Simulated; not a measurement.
# V2Bi4O8, PBEsol: a self-consistent calculation at fixed positions

Program: an electronic-structure code (development build), plane waves with its own PAW datasets. The cell is a known structure type with other elements put in, at an estimated volume. It was generated, and needn't be a real material.

## Input

Lengths are in Å, energies in eV and positions fractional. Keys for the starting density, mixing and convergence are left out.

```yaml
crystal:
  lattice:
    - [0.0, 0.0, 5.91409985]
    - [4.31577614, -4.31577614, 2.95704942]
    - [4.31577614, 4.31577614, -2.95704942]
  atoms:
    - { symbol: V, position: [0.1763, 0.0, 0.0] }
    - { symbol: V, position: [0.671, 0.0, 0.0] }
    - { symbol: Bi, position: [0.3316, 0.8367, 0.4999] }
    - { symbol: Bi, position: [0.1683, 0.5001, 0.8367] }
    - { symbol: Bi, position: [0.6684, 0.1633, 0.5001] }
    - { symbol: Bi, position: [0.8317, 0.4999, 0.1633] }
    - { symbol: O, position: [0.857, 0.895, 0.301] }
    - { symbol: O, position: [0.752, 0.699, 0.895] }
    - { symbol: O, position: [0.451, 0.105, 0.699] }
    - { symbol: O, position: [0.556, 0.301, 0.105] }
    - { symbol: O, position: [0.262, 0.101, 0.303] }
    - { symbol: O, position: [0.363, 0.697, 0.101] }
    - { symbol: O, position: [0.06, 0.899, 0.697] }
    - { symbol: O, position: [0.959, 0.303, 0.899] }
kpoints:
  mp_grid: { grid: [4, 3, 3], shift: [0.0, 0.0, 0.0] }
magnetization:
  spin_polarized: false
scf:
  occupations: { method: fermi_dirac }
  lower_state_search: "off"
hamiltonian:
  pseudopotentials: { kind: paw }
  xc: pbesol
basis:
  ecutwfc: 420
```

## Result

- Free energy: -59222.2282 eV per cell, -4230.1592 eV per atom (its zero depends on the PAW datasets)
- Energy extrapolated to zero smearing: -59222.1034 eV per cell
- Valence electrons: 134
- k-points at the start of the run: 19
- Spin: not polarised

Electrons near each atom are the smooth valence density's integral over a sphere (radii in Å: V 1.40, Bi 1.40, O 0.95). The spheres may overlap, only waves up to 11 Å⁻¹ are summed, and the values aren't ionic charges.

| Atom | Electrons |
|---|---|
| V 1 | 12.79 |
| V 2 | 12.80 |
| Bi 3 | 12.68 |
| Bi 4 | 12.68 |
| Bi 5 | 12.68 |
| Bi 6 | 12.68 |
| O 7 | 5.63 |
| O 8 | 5.63 |
| O 9 | 5.63 |
| O 10 | 5.63 |
| O 11 | 5.63 |
| O 12 | 5.63 |
| O 13 | 5.63 |
| O 14 | 5.63 |

Long-wave Fourier components of the smooth valence density, as its integral over the cell times exp(-iG·r), in electrons:

| h k l | d, Å | Re | Im |
|---|---|---|---|
| 0 0 1 | 6.103 | 21.6 | 0.00 |
| 0 1 0 | 6.103 | 21.6 | 0.00 |
| 1 0 0 | 4.879 | -0.78 | -0.41 |
| 1 0 -1 | 4.879 | -0.78 | -0.41 |
| 1 1 0 | 4.879 | -0.78 | -0.41 |
| 1 1 -1 | 4.879 | -0.78 | -0.41 |
| 0 1 1 | 4.316 | -12.1 | 0.00 |
| 0 1 -1 | 4.316 | -12.1 | 0.00 |
| 1 1 1 | 3.232 | -19.2 | -9.14 |
| 1 -1 -1 | 3.232 | 19.1 | 9.03 |
| 1 0 1 | 3.232 | 19.1 | 9.03 |
| 1 0 -2 | 3.232 | -19.2 | -9.14 |
| 1 2 0 | 3.232 | 19.1 | 9.03 |
| 1 -1 0 | 3.232 | -19.2 | -9.14 |

This state isn't known to be the ground state.
